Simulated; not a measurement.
# Hf2Sn4, a composed functional: a self-consistent calculation at fixed positions

Program: an electronic-structure code (development build), plane waves with its own PAW datasets. The cell is a known structure type with other elements put in, at an estimated volume. It was generated, and needn't be a real material.

## Input

Lengths are in Å, energies in eV and positions fractional. Keys for the starting density, mixing and convergence are left out.

```yaml
crystal:
  lattice:
    - [4.156234, 0.0, 0.0]
    - [2.078117, -8.172163, 0.0]
    - [0.0, 0.0, -4.117454]
  atoms:
    - { symbol: Hf, position: [0.106, 0.788, 0.75] }
    - { symbol: Hf, position: [0.894, 0.212, 0.25] }
    - { symbol: Sn, position: [0.75, 0.5, 0.75] }
    - { symbol: Sn, position: [0.25, 0.5, 0.25] }
    - { symbol: Sn, position: [0.441, 0.118, 0.75] }
    - { symbol: Sn, position: [0.559, 0.882, 0.25] }
kpoints:
  mp_grid: { grid: [5, 3, 5], shift: [0.5, 0.0, 0.5] }
magnetization:
  spin_polarized: false
scf:
  occupations: { method: fermi_dirac, width: 0.148 }
  lower_state_search: "off"
hamiltonian:
  pseudopotentials: { kind: paw }
  xc:
    exchange: { pbe: { weight: 1.0, kappa: 0.872, mu: 0.2228 } }
    correlation: pbesol
basis:
  ecutwfc: 420
```

## Result

- Free energy: -55636.1288 eV per cell, -9272.6881 eV per atom (its zero depends on the PAW datasets)
- Energy extrapolated to zero smearing: -55636.0524 eV per cell
- Valence electrons: 108
- k-points at the start of the run: 24
- Spin: not polarised

Electrons near each atom are the smooth valence density's integral over a sphere (radii in Å: Hf 1.40, Sn 1.40). The spheres may overlap, only waves up to 11 Å⁻¹ are summed, and the values aren't ionic charges.

| Atom | Electrons |
|---|---|
| Hf 1 | 23.88 |
| Hf 2 | 23.88 |
| Sn 3 | 12.40 |
| Sn 4 | 12.40 |
| Sn 5 | 12.45 |
| Sn 6 | 12.45 |

Long-wave Fourier components of the smooth valence density, as the integral over the cell of the density times exp(-iG·r), in electrons:

| h k l | d, Å | Re | Im |
|---|---|---|---|
| 0 1 0 | 8.172 | 4.76 | 0.00 |
| 0 2 0 | 4.086 | -14.3 | 0.00 |
| 1 0 0 | 4.028 | 13.2 | 0.00 |
| 1 1 0 | 4.028 | 13.2 | 0.00 |
| 0 1 1 | 3.677 | -25.0 | 0.00 |
| 0 1 -1 | 3.677 | 25.0 | 0.00 |
| 1 2 0 | 3.304 | -23.1 | 0.00 |
| 1 -1 0 | 3.304 | -23.1 | 0.00 |
| 0 2 1 | 2.900 | 0.36 | 0.00 |
| 0 2 -1 | 2.900 | -0.36 | 0.00 |
| 1 0 1 | 2.879 | 10.7 | 0.00 |
| 1 0 -1 | 2.879 | -10.7 | 0.00 |
| 1 1 1 | 2.879 | -10.7 | 0.00 |
| 1 1 -1 | 2.879 | 10.7 | 0.00 |

This state isn't known to be the ground state.
